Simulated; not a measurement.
# CdNi3N, PBE +U: a self-consistent calculation at fixed positions

Program: an electronic-structure code (development build), plane waves with its own PAW datasets. The cell is strained, with displaced atoms. It was generated, and needn't be a real material.

## Input

Lengths are in Å, energies in eV and positions fractional. Keys for the starting density, mixing and convergence are left out.

```yaml
crystal:
  lattice:
    - [3.800929, -0.001729, 0.005759]
    - [-0.001729, 3.803764, 0.000121]
    - [0.005759, 0.000121, 3.806237]
  atoms:
    - { symbol: Cd, position: [0.98805, 0.99746, 0.969091] }
    - { symbol: Ni, position: [0.981824, 0.521444, 0.508668] }
    - { symbol: Ni, position: [0.498312, 0.021224, 0.486218] }
    - { symbol: Ni, position: [0.486121, 0.494753, 0.020947] }
    - { symbol: "N", position: [0.519246, 0.485924, 0.473449] }
kpoints:
  mp_grid: { grid: [5, 5, 5], shift: [0.5, 0.0, 0.0] }
magnetization:
  spin_polarized: true
scf:
  occupations: { method: fermi_dirac }
hamiltonian:
  pseudopotentials: { kind: paw }
  xc: pbe
  hubbard:
    projectors: all-electron-ortho-atomic
    sites: [{ species: Ni, l: d, u: 3.31, j: 0.42 }]
    double_counting: amf
basis:
  ecutwfc: 420
```

## Result

- Free energy: -26157.6195 eV per cell, -5231.5239 eV per atom (its zero depends on the PAW datasets)
- Energy extrapolated to zero smearing: -26157.5766 eV per cell
- Valence electrons: 79
- k-points at the start of the run: 63
- Spin: collinear, with every site's spin moment under 0.01 μB

Electrons near each atom are the smooth valence density's integral over a sphere (radii in Å: Cd 1.40, Ni 1.38, N 1.02). The spheres may overlap, only waves up to 11 Å⁻¹ are summed, and the values aren't ionic charges.

| Atom | Electrons |
|---|---|
| Cd 1 | 19.12 |
| Ni 2 | 18.38 |
| Ni 3 | 18.36 |
| Ni 4 | 18.41 |
| N 5 | 5.28 |

Long-wave Fourier components of the smooth valence density, as its integral over the cell times exp(-iG·r), in electrons:

| h k l | d, Å | Re | Im |
|---|---|---|---|
| 0 0 1 | 3.806 | -3.69 | -0.12 |
| 0 1 0 | 3.804 | -3.37 | -0.57 |
| 1 0 0 | 3.801 | -3.45 | 1.87 |
| 1 0 1 | 2.694 | 2.04 | 4.51 |
| 0 1 1 | 2.691 | 1.98 | 2.84 |
| 0 1 -1 | 2.690 | 2.75 | -2.78 |
| 1 -1 0 | 2.690 | 2.94 | -4.27 |
| 1 1 0 | 2.687 | 2.45 | 4.42 |
| 1 0 -1 | 2.686 | 2.75 | -8.32 |
| 1 -1 1 | 2.199 | 40.9 | 6.57 |
| 1 1 1 | 2.198 | 41.3 | 1.16 |
| 1 -1 -1 | 2.195 | 41.0 | 5.66 |
| 1 1 -1 | 2.193 | 41.0 | 0.29 |
| 0 0 2 | 1.903 | 39.3 | 1.87 |

This state isn't known to be the ground state.
